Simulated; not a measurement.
# N2Cd2Se2, a composed functional: a self-consistent calculation at fixed positions

Program: an electronic-structure code (development build), plane waves with its own PAW datasets. The cell is a known structure type with other elements put in, then strained and with its atoms displaced. It was generated, and needn't be a real material.

## Input

Lengths are in Å, energies in eV and positions fractional. Keys for the starting density, mixing and convergence are left out.

```yaml
crystal:
  lattice:
    - [4.097455, 0.049182, -0.03759]
    - [0.048763, 4.168719, 0.075328]
    - [-0.057781, 0.116786, 6.486566]
  atoms:
    - { symbol: "N", position: [0.290157, 0.778467, 0.093873] }
    - { symbol: "N", position: [0.774704, 0.242284, 0.901124] }
    - { symbol: Cd, position: [0.264304, 0.27124, 0.425299] }
    - { symbol: Cd, position: [0.760067, 0.758988, 0.539707] }
    - { symbol: Se, position: [0.218, 0.241251, 0.880509] }
    - { symbol: Se, position: [0.740984, 0.745396, 0.139556] }
kpoints:
  mp_grid: { grid: [5, 4, 3], shift: [0.0, 0.5, 0.5] }
magnetization:
  spin_polarized: false
scf:
  occupations: { method: gaussian, width: 0.0354 }
  lower_state_search: "off"
hamiltonian:
  pseudopotentials: { kind: paw }
  xc:
    exchange: { pbe: { weight: 1.0, kappa: 0.65, mu: 0.1985 } }
    correlation: { pbe: { weight: 1.0, beta: 0.0794 } }
basis:
  ecutwfc: 420
```

## Result

- Free energy: -28122.4973 eV per cell, -4687.0829 eV per atom (its zero depends on the PAW datasets)
- Energy extrapolated to zero smearing: -28122.4964 eV per cell
- Valence electrons: 82
- k-points at the start of the run: 30
- Spin: not polarised

Electrons near each atom are the smooth valence density's integral over a sphere (radii in Å: N 1.02, Cd 1.40, Se 1.40). The spheres may overlap, only waves up to 11 Å⁻¹ are summed, and the values aren't ionic charges.

| Atom | Electrons |
|---|---|
| N 1 | 4.65 |
| N 2 | 4.66 |
| Cd 3 | 18.63 |
| Cd 4 | 18.68 |
| Se 5 | 15.11 |
| Se 6 | 15.12 |

Long-wave Fourier components of the smooth valence density, as its integral over the cell times exp(-iG·r), in electrons:

| h k l | d, Å | Re | Im |
|---|---|---|---|
| 0 0 1 | 6.482 | -6.28 | -4.86 |
| 0 1 0 | 4.166 | 0.02 | 0.07 |
| 1 0 0 | 4.096 | 1.00 | 0.39 |
| 0 1 1 | 3.564 | 13.1 | -0.75 |
| 1 0 -1 | 3.492 | -1.30 | -5.77 |
| 0 1 -1 | 3.448 | -9.14 | -3.75 |
| 1 0 1 | 3.434 | 3.81 | 1.66 |
| 0 0 2 | 3.241 | 21.9 | 4.88 |
| 1 1 0 | 2.957 | -40.8 | -0.77 |
| 1 -1 0 | 2.886 | 40.6 | 3.15 |
| 1 1 1 | 2.703 | 15.5 | -3.84 |
| 1 1 -1 | 2.678 | 12.6 | -11.2 |
| 1 -1 -1 | 2.675 | -13.5 | 5.02 |
| 0 1 2 | 2.604 | 39.9 | 0.06 |

This state isn't known to be the ground state.
